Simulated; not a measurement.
# LiGeMgBa, B3LYP: a self-consistent calculation at fixed positions

Program: an electronic-structure code (development build), plane waves with its own PAW datasets. The system is an isolated atom, molecule or cluster in a periodic box.

## Input

Lengths are in Å, energies in eV and positions fractional. Keys for the starting density, mixing and convergence are left out.

```yaml
crystal:
  lattice:
    - [12.947145, 0.0, 0.0]
    - [0.0, 12.947145, 0.0]
    - [0.0, 0.0, 12.947145]
  atoms:
    - { symbol: Li, position: [0.5, 0.5, 0.5] }
    - { symbol: Ge, position: [0.330702006, 0.59774427, 0.511283755] }
    - { symbol: Mg, position: [0.5, 0.695488503, 0.424337361] }
    - { symbol: Ba, position: [0.5, 0.695488603, 0.684946002] }
kpoints:
  mp_grid: { grid: [1, 1, 1], shift: [0, 0, 0] }
magnetization:
  spin_polarized: false
scf:
  occupations: { method: cold, width: 0.0562 }
hamiltonian:
  pseudopotentials: { kind: paw }
  xc: b3lyp
basis:
  ecutwfc: 420
```

## Result

- Free energy: -12398.5903 eV per cell, -3099.6476 eV per atom (its zero depends on the PAW datasets)
- Valence electrons: 37
- k-points at the start of the run: 1
- Spin: not polarised

Electrons near each atom are the smooth valence density's integral over a sphere (radii in Å: Li 1.40, Ge 1.40, Mg 1.40, Ba 1.40). The spheres may overlap, only waves up to 11 Å⁻¹ are summed, and the values aren't ionic charges.

| Atom | Electrons |
|---|---|
| Li 1 | 2.53 |
| Ge 2 | 12.58 |
| Mg 3 | 8.81 |
| Ba 4 | 7.29 |

Long-wave Fourier components of the smooth valence density, as its integral over the cell times exp(-iG·r), in electrons:

| h k l | d, Å | Re | Im |
|---|---|---|---|
| 0 0 1 | 12.947 | -29.1 | 4.78 |
| 0 1 0 | 12.947 | -20.5 | 25.8 |
| 1 0 0 | 12.947 | -28.2 | -12.3 |
| 0 1 1 | 9.155 | 14.0 | -21.1 |
| 0 1 -1 | 9.155 | 21.4 | -17.1 |
| 1 0 1 | 9.155 | 22.0 | 8.06 |
| 1 0 -1 | 9.155 | 20.2 | 15.8 |
| 1 1 0 | 9.155 | 20.9 | -10.9 |
| 1 -1 0 | 9.155 | 7.28 | 30.4 |
| 1 1 1 | 7.475 | -15.9 | 6.98 |
| 1 1 -1 | 7.475 | -20.7 | 3.14 |
| 1 -1 1 | 7.475 | -8.79 | -23.0 |
| 1 -1 -1 | 7.475 | -1.27 | -24.9 |
| 0 0 2 | 6.474 | 15.6 | -0.11 |

This state isn't known to be the ground state.
